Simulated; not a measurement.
# SrF6B2Sn, PBE: a self-consistent calculation at fixed positions

Program: an electronic-structure code (development build), plane waves with its own PAW datasets. The cell is a known structure type with other elements put in, at an estimated volume. It was generated, and needn't be a real material.

## Input

Lengths are in Å, energies in eV and positions fractional. Keys for the starting density, mixing and convergence are left out.

```yaml
crystal:
  lattice:
    - [2.619508, 4.53712, 0.0]
    - [-2.619508, 4.53712, 0.0]
    - [-2.619508, 1.51237, 5.92645]
  atoms:
    - { symbol: Sr, position: [0.0, 0.0, 0.0] }
    - { symbol: F, position: [0.46, 0.213, 0.738] }
    - { symbol: F, position: [0.327, 0.722, 0.738] }
    - { symbol: F, position: [0.951, 0.589, 0.738] }
    - { symbol: F, position: [0.54, 0.787, 0.262] }
    - { symbol: F, position: [0.673, 0.278, 0.262] }
    - { symbol: F, position: [0.049, 0.411, 0.262] }
    - { symbol: B, position: [0.262, 0.476, 0.786] }
    - { symbol: B, position: [0.738, 0.524, 0.214] }
    - { symbol: Sn, position: [0.5, 0.0, 0.5] }
kpoints:
  mp_grid: { grid: [4, 5, 3], shift: [0.0, 0.0, 0.5] }
magnetization:
  spin_polarized: false
scf:
  occupations: { method: fermi_dirac }
  lower_state_search: "off"
hamiltonian:
  pseudopotentials: { kind: paw }
  xc: pbe
basis:
  ecutwfc: 420
```

## Result

- Free energy: -14727.6981 eV per cell, -1472.7698 eV per atom (its zero depends on the PAW datasets)
- Energy extrapolated to zero smearing: -14727.6605 eV per cell
- Valence electrons: 72
- k-points at the start of the run: 31
- Spin: not polarised

Electrons near each atom are the smooth valence density's integral over a sphere (radii in Å: Sr 1.40, F 0.96, B 1.15, Sn 1.40). The spheres may overlap, only waves up to 11 Å⁻¹ are summed, and the values aren't ionic charges.

| Atom | Electrons |
|---|---|
| Sr 1 | 7.99 |
| F 2 | 6.84 |
| F 3 | 6.84 |
| F 4 | 6.84 |
| F 5 | 6.84 |
| F 6 | 6.84 |
| F 7 | 6.84 |
| B 8 | 5.01 |
| B 9 | 5.01 |
| Sn 10 | 12.35 |

Long-wave Fourier components of the smooth valence density, as its integral over the cell times exp(-iG·r), in electrons:

| h k l | d, Å | Re | Im |
|---|---|---|---|
| 0 0 1 | 5.926 | -5.60 | 0.00 |
| 1 0 0 | 4.396 | -10.4 | 0.00 |
| 0 1 1 | 4.396 | -10.4 | 0.00 |
| 1 1 0 | 4.396 | -10.4 | 0.00 |
| 1 0 -1 | 4.041 | 2.93 | 0.00 |
| 0 1 0 | 4.041 | 2.93 | 0.00 |
| 1 1 1 | 4.041 | 2.93 | 0.00 |
| 1 0 1 | 3.175 | 25.4 | 0.00 |
| 0 1 2 | 3.175 | 25.4 | 0.00 |
| 1 1 -1 | 3.175 | 25.4 | 0.00 |
| 0 0 2 | 2.963 | -20.5 | 0.00 |
| 0 1 -1 | 2.799 | 1.65 | 0.00 |
| 1 0 -2 | 2.799 | 1.65 | 0.00 |
| 1 1 2 | 2.799 | 1.65 | 0.00 |

This state isn't known to be the ground state.
